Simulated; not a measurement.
# Hf2Si2Sm2, PBE: a self-consistent calculation at fixed positions

Program: an electronic-structure code (development build), plane waves with its own PAW datasets. The cell is a known structure type with other elements put in, then strained and with its atoms displaced. It was generated, and needn't be a real material.

## Input

Lengths are in Å, energies in eV and positions fractional. Keys for the starting density, mixing and convergence are left out.

```yaml
crystal:
  lattice:
    - [-0.055013, 4.331944, 0.04591]
    - [4.329373, -0.055013, 0.047436]
    - [2.050447, 2.054522, -7.780721]
  atoms:
    - { symbol: Hf, position: [0.491898, 0.996482, 0.994405] }
    - { symbol: Hf, position: [0.0058, 0.493548, 0.00477] }
    - { symbol: Si, position: [0.119054, 0.129799, 0.755881] }
    - { symbol: Si, position: [0.874525, 0.895167, 0.231511] }
    - { symbol: Sm, position: [0.328222, 0.34226, 0.35327] }
    - { symbol: Sm, position: [0.665694, 0.683132, 0.656224] }
kpoints:
  mp_grid: { grid: [4, 4, 3], shift: [0.5, 0.5, 0.5] }
magnetization:
  spin_polarized: false
scf:
  occupations: { method: fermi_dirac }
  lower_state_search: "off"
hamiltonian:
  pseudopotentials: { kind: paw }
  xc: pbe
basis:
  ecutwfc: 420
```

## Result

- Free energy: -49197.4719 eV per cell, -8199.5786 eV per atom (its zero depends on the PAW datasets)
- Energy extrapolated to zero smearing: -49196.6240 eV per cell
- Valence electrons: 92
- k-points at the start of the run: 24
- Spin: not polarised

Electrons near each atom are the smooth valence density's integral over a sphere (radii in Å: Hf 1.40, Si 1.40, Sm 1.40). The spheres may overlap, only waves up to 11 Å⁻¹ are summed, and the values aren't ionic charges.

| Atom | Electrons |
|---|---|
| Hf 1 | 24.00 |
| Hf 2 | 24.00 |
| Si 3 | 3.33 |
| Si 4 | 3.35 |
| Sm 5 | 13.65 |
| Sm 6 | 13.67 |

Long-wave Fourier components of the smooth valence density, as its integral over the cell times exp(-iG·r), in electrons:

| h k l | d, Å | Re | Im |
|---|---|---|---|
| 0 0 1 | 7.825 | 32.4 | 0.65 |
| 1 0 0 | 4.197 | -7.92 | -1.97 |
| 0 1 0 | 4.195 | -7.58 | 0.22 |
| 1 0 1 | 4.150 | -6.37 | -2.86 |
| 0 1 1 | 4.147 | -6.70 | 1.92 |
| 0 0 2 | 3.912 | 29.1 | 0.29 |
| 1 0 -1 | 3.368 | 17.1 | 0.57 |
| 0 1 -1 | 3.368 | 17.2 | -2.30 |
| 1 0 2 | 3.297 | 16.8 | -4.96 |
| 0 1 2 | 3.295 | 16.5 | -0.55 |
| 1 -1 0 | 3.101 | -15.1 | 2.87 |
| 1 1 1 | 3.022 | -15.1 | -3.05 |
| 1 -1 1 | 2.884 | -43.2 | 0.08 |
| 1 -1 -1 | 2.882 | -43.1 | -0.30 |

This state isn't known to be the ground state.
